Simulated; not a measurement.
# Ag2Sc2O4, r2SCAN with spin-orbit coupling: a self-consistent calculation at fixed positions

Program: an electronic-structure code (development build), plane waves with its own PAW datasets. The cell is strained, with displaced atoms. It was generated, and needn't be a real material.

## Input

Lengths are in Å, energies in eV and positions fractional. Keys for the starting density, mixing and convergence are left out.

```yaml
crystal:
  lattice:
    - [1.664185, 2.779962, -0.019412]
    - [-1.638182, 2.764949, -0.029542]
    - [0.038807, -0.108284, 12.586057]
  atoms:
    - { symbol: Ag, position: [0.339125, 0.350886, 0.248593] }
    - { symbol: Ag, position: [0.669403, 0.671286, 0.750486] }
    - { symbol: Sc, position: [0.997888, 0.999257, 0.005228] }
    - { symbol: Sc, position: [0.024505, 0.974237, 0.495392] }
    - { symbol: O, position: [0.330649, 0.326976, 0.086511] }
    - { symbol: O, position: [0.652884, 0.660197, 0.584222] }
    - { symbol: O, position: [0.345831, 0.325274, 0.419425] }
    - { symbol: O, position: [0.680508, 0.654999, 0.920846] }
kpoints:
  mp_grid: { grid: [6, 6, 2], shift: [0.0, 0.5, 0.0] }
magnetization:
  noncollinear: true
  spin_orbit: true
scf:
  occupations: { method: fermi_dirac, width: 0.0904 }
hamiltonian:
  pseudopotentials: { kind: paw_fr }
  xc: r2scan
basis:
  ecutwfc: 500
```

## Result

- Free energy: -21755.9202 eV per cell, -2719.4900 eV per atom (its zero depends on the PAW datasets)
- Energy extrapolated to zero smearing: -21755.9202 eV per cell
- Valence electrons: 84
- k-points at the start of the run: 36
- Spin: spinor wavefunctions, with every site's spin moment under 0.01 μB

Electrons near each atom are the smooth valence density's integral over a sphere (radii in Å: Ag 1.40, Sc 1.40, O 0.95). The spheres may overlap, only waves up to 11 Å⁻¹ are summed, and the values aren't ionic charges.

| Atom | Electrons |
|---|---|
| Ag 1 | 18.07 |
| Ag 2 | 18.01 |
| Sc 3 | 9.87 |
| Sc 4 | 9.89 |
| O 5 | 5.76 |
| O 6 | 5.71 |
| O 7 | 5.75 |
| O 8 | 5.72 |

Long-wave Fourier components of the smooth valence density, as the integral over the cell of the density times exp(-iG·r), in electrons:

| h k l | d, Å | Re | Im |
|---|---|---|---|
| 0 0 1 | 12.584 | 0.20 | -0.74 |
| 0 0 2 | 6.292 | -4.01 | -0.68 |
| 0 0 3 | 4.195 | -0.64 | -1.42 |
| 0 0 4 | 3.146 | 30.2 | 0.82 |
| 1 0 0 | 2.849 | -9.44 | -0.40 |
| 0 1 0 | 2.825 | -9.88 | 1.42 |
| 1 0 -1 | 2.781 | 28.7 | 0.86 |
| 1 0 1 | 2.776 | -26.9 | 1.53 |
| 1 1 0 | 2.772 | -7.38 | 0.92 |
| 0 1 -1 | 2.765 | 27.1 | -1.59 |
| 0 1 1 | 2.748 | -27.3 | -0.17 |
| 1 1 -1 | 2.717 | -28.8 | 2.10 |
| 1 1 1 | 2.697 | 27.0 | -1.95 |
| 1 0 -2 | 2.599 | 18.8 | -1.28 |

This state isn't known to be the ground state.
